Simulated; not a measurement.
# P8Pa6, r2SCAN: a self-consistent calculation at fixed positions

Program: an electronic-structure code (development build), plane waves with its own PAW datasets. The cell is strained, with displaced atoms. It was generated, and needn't be a real material.

## Input

Lengths are in Å, energies in eV and positions fractional. Keys for the starting density, mixing and convergence are left out.

```yaml
crystal:
  lattice:
    - [-4.268957, 4.091496, 4.155111]
    - [4.182439, -4.26104, 4.238137]
    - [4.210558, 4.202641, -4.324655]
  atoms:
    - { symbol: P, position: [0.144111, 0.17693, 0.14432] }
    - { symbol: P, position: [0.796935, 0.473834, 0.933664] }
    - { symbol: P, position: [0.531805, 0.063646, 0.384853] }
    - { symbol: P, position: [0.986385, 0.792506, 0.484568] }
    - { symbol: P, position: [0.343203, 0.546678, 0.996476] }
    - { symbol: P, position: [0.635565, 0.664814, 0.642857] }
    - { symbol: P, position: [0.948092, 0.300749, 0.482177] }
    - { symbol: P, position: [0.459465, 0.996344, 0.856845] }
    - { symbol: Pa, position: [0.283622, 0.649272, 0.358611] }
    - { symbol: Pa, position: [0.404769, 0.251287, 0.645395] }
    - { symbol: Pa, position: [0.747301, 0.881993, 0.13324] }
    - { symbol: Pa, position: [0.124198, 0.774858, 0.88127] }
    - { symbol: Pa, position: [0.607818, 0.349583, 0.237547] }
    - { symbol: Pa, position: [0.901012, 0.087874, 0.772327] }
kpoints:
  mp_grid: { grid: [3, 3, 3], shift: [0.0, 0.5, 0.5] }
magnetization:
  spin_polarized: false
scf:
  occupations: { method: fermi_dirac, width: 0.0845 }
  lower_state_search: "off"
hamiltonian:
  pseudopotentials: { kind: paw }
  xc: r2scan
basis:
  ecutwfc: 500
```

## Result

- Free energy: -88032.5537 eV per cell, -6288.0396 eV per atom (its zero depends on the PAW datasets)
- Energy extrapolated to zero smearing: -88032.3378 eV per cell
- Valence electrons: 118
- k-points at the start of the run: 14
- Spin: not polarised

Electrons near each atom are the smooth valence density's integral over a sphere (radii in Å: P 1.39, Pa 1.40). The spheres may overlap, only waves up to 11 Å⁻¹ are summed, and the values aren't ionic charges.

| Atom | Electrons |
|---|---|
| P 1 | 5.07 |
| P 2 | 4.93 |
| P 3 | 4.91 |
| P 4 | 4.74 |
| P 5 | 4.81 |
| P 6 | 4.91 |
| P 7 | 4.70 |
| P 8 | 4.96 |
| Pa 9 | 9.71 |
| Pa 10 | 9.89 |
| Pa 11 | 9.72 |
| Pa 12 | 9.80 |
| Pa 13 | 9.81 |
| Pa 14 | 9.87 |

Long-wave Fourier components of the smooth valence density, as the integral over the cell of the density times exp(-iG·r), in electrons:

| h k l | d, Å | Re | Im |
|---|---|---|---|
| 0 1 -1 | 6.019 | 2.29 | -1.65 |
| 1 0 -1 | 5.995 | 2.07 | -5.05 |
| 1 -1 0 | 5.940 | 1.54 | -2.61 |
| 0 1 0 | 5.870 | 4.95 | 0.28 |
| 0 0 1 | 5.854 | 2.95 | 0.81 |
| 1 0 0 | 5.778 | -4.27 | 1.41 |
| 1 -1 -1 | 4.196 | -2.75 | -2.23 |
| 1 1 -1 | 4.193 | -0.78 | -0.21 |
| 1 -1 1 | 4.144 | 6.25 | 3.89 |
| 1 1 -2 | 3.482 | -8.19 | -18.3 |
| 1 -2 1 | 3.449 | -4.99 | -7.63 |
| 0 2 -1 | 3.449 | 1.13 | 7.00 |
| 1 0 -2 | 3.449 | -4.51 | -11.8 |
| 0 1 -2 | 3.439 | 5.63 | 10.5 |

This state isn't known to be the ground state.
